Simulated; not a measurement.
# Li6P2O8, PBE: a self-consistent calculation at fixed positions

Program: an electronic-structure code (development build), plane waves with its own PAW datasets. The cell is a slab in vacuum. It was generated, and needn't be a real material.

## Input

Lengths are in Å, energies in eV and positions fractional. Keys for the starting density, mixing and convergence are left out.

```yaml
crystal:
  lattice:
    - [6.111849, 0.0, 0.0]
    - [-0.00104, 5.234829, 0.0]
    - [0.0, 0.0, 14.517966]
  atoms:
    - { symbol: Li, position: [0.237294, 0.33492, 0.108751] }
    - { symbol: Li, position: [0.260011, 0.658023, 0.288915] }
    - { symbol: Li, position: [0.719317, 0.333044, 0.115351] }
    - { symbol: Li, position: [0.733615, 0.689176, 0.270684] }
    - { symbol: Li, position: [0.487084, 0.846767, 0.121089] }
    - { symbol: Li, position: [0.002494, 0.148451, 0.279054] }
    - { symbol: P, position: [0.008298, 0.837274, 0.112321] }
    - { symbol: P, position: [0.518519, 0.197354, 0.286017] }
    - { symbol: O, position: [0.227855, 0.687911, 0.080354] }
    - { symbol: O, position: [0.321653, 0.322003, 0.256714] }
    - { symbol: O, position: [0.788577, 0.683792, 0.075485] }
    - { symbol: O, position: [0.742342, 0.340241, 0.245604] }
    - { symbol: O, position: [0.964988, 0.091651, 0.088978] }
    - { symbol: O, position: [0.511173, 0.897434, 0.252307] }
    - { symbol: O, position: [0.510561, 0.143154, 0.050385] }
    - { symbol: O, position: [0.987116, 0.812025, 0.220622] }
kpoints:
  mp_grid: { grid: [3, 4, 1], shift: [0.0, 0.5, 0.0] }
magnetization:
  spin_polarized: false
scf:
  occupations: { method: fermi_dirac }
  lower_state_search: "off"
hamiltonian:
  pseudopotentials: { kind: paw }
  xc: pbe
basis:
  ecutwfc: 420
```

## Result

- Free energy: -7286.4830 eV per cell, -455.4052 eV per atom (its zero depends on the PAW datasets)
- Energy extrapolated to zero smearing: -7286.2978 eV per cell
- Valence electrons: 76
- k-points at the start of the run: 6
- Spin: not polarised

Electrons near each atom are the smooth valence density's integral over a sphere (radii in Å: Li 1.40, P 1.39, O 0.95). The spheres may overlap, only waves up to 11 Å⁻¹ are summed, and the values aren't ionic charges.

| Atom | Electrons |
|---|---|
| Li 1 | 3.15 |
| Li 2 | 3.18 |
| Li 3 | 3.80 |
| Li 4 | 4.20 |
| Li 5 | 3.80 |
| Li 6 | 3.10 |
| P 7 | 9.49 |
| P 8 | 7.91 |
| O 9 | 5.79 |
| O 10 | 6.01 |
| O 11 | 5.71 |
| O 12 | 5.79 |
| O 13 | 6.03 |
| O 14 | 5.82 |
| O 15 | 5.38 |
| O 16 | 5.90 |

Long-wave Fourier components of the smooth valence density, as the integral over the cell of the density times exp(-iG·r), in electrons:

| h k l | d, Å | Re | Im |
|---|---|---|---|
| 0 0 1 | 14.518 | 29.9 | -56.0 |
| 0 0 2 | 7.259 | -18.2 | -27.2 |
| 1 0 0 | 6.112 | -1.66 | 3.09 |
| 1 0 1 | 5.633 | 5.95 | 3.37 |
| 1 0 -1 | 5.633 | 1.33 | -0.12 |
| 0 1 0 | 5.235 | 5.98 | 1.41 |
| 0 1 1 | 4.925 | 4.30 | 0.67 |
| 0 1 -1 | 4.925 | 3.70 | 7.43 |
| 0 0 3 | 4.839 | 1.41 | 0.40 |
| 1 0 2 | 4.675 | 5.02 | -7.91 |
| 1 0 -2 | 4.675 | 1.42 | 5.83 |
| 0 1 2 | 4.246 | 6.82 | -1.13 |
| 0 1 -2 | 4.246 | -4.76 | 5.82 |
| 1 -1 0 | 3.976 | -1.05 | -6.93 |

This state isn't known to be the ground state.
